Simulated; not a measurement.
# BC3O4, revPBE0: a self-consistent calculation at fixed positions

Program: an electronic-structure code (development build), plane waves with its own PAW datasets. The system is an isolated atom, molecule or cluster in a periodic box.

## Input

Lengths are in Å, energies in eV and positions fractional. Keys for the starting density, mixing and convergence are left out.

```yaml
crystal:
  lattice:
    - [15.569554, 0.0, 0.0]
    - [0.0, 15.120904, 0.0]
    - [0.0, 0.0, 14.847109]
  atoms:
    - { symbol: B, position: [0.463526805, 0.552434037, 0.528671988] }
    - { symbol: C, position: [0.467957464, 0.44618488, 0.523893209] }
    - { symbol: O, position: [0.464526021, 0.38106202, 0.525685156] }
    - { symbol: C, position: [0.410836669, 0.585572433, 0.446700022] }
    - { symbol: O, position: [0.370081378, 0.61893798, 0.388089159] }
    - { symbol: C, position: [0.567903774, 0.582158881, 0.51443564] }
    - { symbol: O, position: [0.629918622, 0.596854324, 0.503616828] }
    - { symbol: O, position: [0.44238773, 0.582781229, 0.611910841] }
kpoints:
  mp_grid: { grid: [1, 1, 1], shift: [0, 0, 0] }
magnetization:
  spin_polarized: true
scf:
  occupations: { method: fermi_dirac }
hamiltonian:
  pseudopotentials: { kind: paw }
  xc: revpbe0
basis:
  ecutwfc: 420
```

## Result

- Free energy: -3174.0684 eV per cell, -396.7585 eV per atom (its zero depends on the PAW datasets)
- Energy extrapolated to zero smearing: -3174.0684 eV per cell
- Valence electrons: 39
- k-points at the start of the run: 1
- Spin: collinear
- Total spin moment of the cell: about 1.0 μB

Electrons near each atom are the smooth valence density's integral over a sphere (radii in Å: B 1.15, C 1.06, O 0.95). The spheres may overlap, only waves up to 11 Å⁻¹ are summed, and the values aren't ionic charges. The spin moments are the program's own, from other spheres that don't overlap.

| Atom | Electrons | Spin moment, μB |
|---|---|---|
| B 1 | 4.51 | 0.00 |
| C 2 | 5.82 | 0.01 |
| O 3 | 6.33 | 0.01 |
| C 4 | 4.79 | 0.11 |
| O 5 | 5.93 | 0.12 |
| C 6 | 5.68 | 0.02 |
| O 7 | 6.29 | 0.01 |
| O 8 | 5.77 | 0.01 |

Long-wave Fourier components of the smooth valence density, as its integral over the cell times exp(-iG·r), in electrons:

| h k l | d, Å | Re | Im |
|---|---|---|---|
| 1 0 0 | 15.570 | -32.9 | -5.62 |
| 0 1 0 | 15.121 | -31.8 | 10.2 |
| 0 0 1 | 14.847 | -34.9 | 1.46 |
| 1 1 0 | 10.847 | 28.0 | -2.82 |
| 1 -1 0 | 10.847 | 25.9 | 11.4 |
| 1 0 1 | 10.745 | 27.7 | 1.30 |
| 1 0 -1 | 10.745 | 31.3 | 6.23 |
| 0 1 1 | 10.594 | 30.1 | -9.91 |
| 0 1 -1 | 10.594 | 26.9 | -6.47 |
| 1 1 1 | 8.759 | -23.9 | 3.33 |
| 1 1 -1 | 8.759 | -24.6 | 2.03 |
| 1 -1 1 | 8.759 | -22.2 | -4.25 |
| 1 -1 -1 | 8.759 | -26.2 | -12.6 |
| 2 0 0 | 7.785 | 18.3 | 9.81 |

This state isn't known to be the ground state.
